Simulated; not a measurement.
# Au2InYb, HSE06: a self-consistent calculation at fixed positions

Program: an electronic-structure code (development build), plane waves with its own PAW datasets. The cell is strained, with displaced atoms. It was generated, and needn't be a real material.

## Input

Lengths are in Å, energies in eV and positions fractional. Keys for the starting density, mixing and convergence are left out.

```yaml
crystal:
  lattice:
    - [-0.002006, 3.347907, 3.359404]
    - [3.347772, -0.007864, 3.365262]
    - [3.351474, 3.357466, -0.011565]
  atoms:
    - { symbol: Au, position: [0.232217, 0.250215, 0.259969] }
    - { symbol: Au, position: [0.751559, 0.776555, 0.749164] }
    - { symbol: In, position: [0.965583, 0.025834, 0.980707] }
    - { symbol: Yb, position: [0.507653, 0.461134, 0.494101] }
kpoints:
  mp_grid: { grid: [3, 3, 3], shift: [0, 0, 0] }
magnetization:
  spin_polarized: false
scf:
  occupations: { method: fermi_dirac }
hamiltonian:
  pseudopotentials: { kind: paw }
  xc: hse06
basis:
  ecutwfc: 420
```

## Result

The hybrid ran on the mesh above. Its free energy and density were then corrected to a 5×5×5 mesh, by adding the change that a PBE run showed between the two meshes.

- Free energy: -45701.6808 eV per cell, -11425.4202 eV per atom (its zero depends on the PAW datasets)
- Valence electrons: 75
- k-points at the start of the run: 14
- Spin: not polarised

Electrons near each atom are the smooth valence density's integral over a sphere (radii in Å: Au 1.40, In 1.40, Yb 1.40). The spheres may overlap, only waves up to 11 Å⁻¹ are summed, and the values aren't ionic charges.

| Atom | Electrons |
|---|---|
| Au 1 | 18.02 |
| Au 2 | 18.03 |
| In 3 | 11.59 |
| Yb 4 | 22.35 |

Long-wave Fourier components of the smooth valence density, as its integral over the cell times exp(-iG·r), in electrons:

| h k l | d, Å | Re | Im |
|---|---|---|---|
| 0 0 1 | 3.888 | -10.7 | 0.43 |
| 0 1 0 | 3.882 | -6.88 | -6.24 |
| 1 0 0 | 3.873 | -8.13 | 2.95 |
| 1 1 1 | 3.870 | -12.3 | -2.56 |
| 1 1 0 | 3.368 | 0.05 | 4.75 |
| 1 0 1 | 3.357 | -0.31 | 1.98 |
| 0 1 1 | 3.351 | -0.36 | 7.46 |
| 0 1 -1 | 2.384 | 37.6 | 0.23 |
| 1 0 -1 | 2.377 | 38.0 | 0.82 |
| 1 2 1 | 2.373 | 36.0 | 3.91 |
| 1 1 2 | 2.372 | 37.2 | 3.81 |
| 2 1 1 | 2.371 | 37.2 | 4.63 |
| 1 -1 0 | 2.371 | 36.9 | 0.60 |
| 1 1 -1 | 2.033 | -4.61 | -2.29 |

This state isn't known to be the ground state.
